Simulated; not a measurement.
# Na2Eu2As2S8, a composed functional: a self-consistent calculation at fixed positions

Program: an electronic-structure code (development build), plane waves with its own PAW datasets. The cell is strained, with displaced atoms. It was generated, and needn't be a real material.

## Input

Lengths are in Å, energies in eV and positions fractional. Keys for the starting density, mixing and convergence are left out.

```yaml
crystal:
  lattice:
    - [-10.276795, 0.044005, -0.00502]
    - [0.02362, -5.162768, 3.472586]
    - [-0.020224, 5.069877, 3.335769]
  atoms:
    - { symbol: Na, position: [0.767544, 0.805002, 0.449612] }
    - { symbol: Na, position: [0.268176, 0.400248, 0.7764] }
    - { symbol: Eu, position: [0.500217, 0.015381, 0.012511] }
    - { symbol: Eu, position: [0.988555, 0.041744, 0.011603] }
    - { symbol: As, position: [0.252775, 0.780744, 0.350376] }
    - { symbol: As, position: [0.775547, 0.336199, 0.786778] }
    - { symbol: S, position: [0.414308, 0.585071, 0.180902] }
    - { symbol: S, position: [0.551605, 0.165131, 0.618143] }
    - { symbol: S, position: [0.068208, 0.588704, 0.177859] }
    - { symbol: S, position: [0.924253, 0.175803, 0.610536] }
    - { symbol: S, position: [0.224791, 0.8504, 0.700391] }
    - { symbol: S, position: [0.740119, 0.737862, 0.856658] }
    - { symbol: S, position: [0.739584, 0.368692, 0.170735] }
    - { symbol: S, position: [0.245448, 0.128466, 0.318273] }
kpoints:
  mp_grid: { grid: [2, 3, 3], shift: [0.5, 0.5, 0.5] }
magnetization:
  spin_polarized: false
scf:
  occupations: { method: fermi_dirac }
  lower_state_search: "off"
hamiltonian:
  pseudopotentials: { kind: paw }
  xc:
    exchange: { pbe: { weight: 1.0, kappa: 0.718, mu: 0.1387 } }
    correlation: lyp
basis:
  ecutwfc: 420
```

## Result

- Free energy: -36994.4910 eV per cell, -2642.4636 eV per atom (its zero depends on the PAW datasets)
- Energy extrapolated to zero smearing: -36993.5538 eV per cell
- Valence electrons: 130
- k-points at the start of the run: 9
- Spin: not polarised

Electrons near each atom are the smooth valence density's integral over a sphere (radii in Å: Na 1.40, Eu 1.40, As 1.40, S 1.32). The spheres may overlap, only waves up to 11 Å⁻¹ are summed, and the values aren't ionic charges.

| Atom | Electrons |
|---|---|
| Na 1 | 8.36 |
| Na 2 | 8.28 |
| Eu 3 | 14.59 |
| Eu 4 | 14.62 |
| As 5 | 14.80 |
| As 6 | 14.55 |
| S 7 | 5.41 |
| S 8 | 5.16 |
| S 9 | 5.26 |
| S 10 | 5.70 |
| S 11 | 5.54 |
| S 12 | 5.27 |
| S 13 | 5.27 |
| S 14 | 5.32 |

Long-wave Fourier components of the smooth valence density, as its integral over the cell times exp(-iG·r), in electrons:

| h k l | d, Å | Re | Im |
|---|---|---|---|
| 1 0 0 | 10.277 | 2.18 | 0.24 |
| 0 1 0 | 5.739 | 18.2 | -2.26 |
| 0 0 1 | 5.597 | 15.3 | 2.86 |
| 2 0 0 | 5.138 | -19.9 | 8.30 |
| 0 1 -1 | 5.115 | -14.4 | -7.51 |
| 1 -1 0 | 5.022 | -16.1 | -0.91 |
| 1 1 0 | 4.999 | 15.3 | -4.77 |
| 1 0 1 | 4.924 | -18.2 | 7.34 |
| 1 0 -1 | 4.907 | 16.8 | 5.18 |
| 1 -1 1 | 4.595 | -2.47 | 4.76 |
| 1 1 -1 | 4.563 | -0.39 | -0.87 |
| 2 -1 0 | 3.838 | 22.1 | 10.2 |
| 2 1 0 | 3.818 | 30.1 | -13.5 |
| 2 0 1 | 3.793 | 25.7 | -7.42 |

This state isn't known to be the ground state.
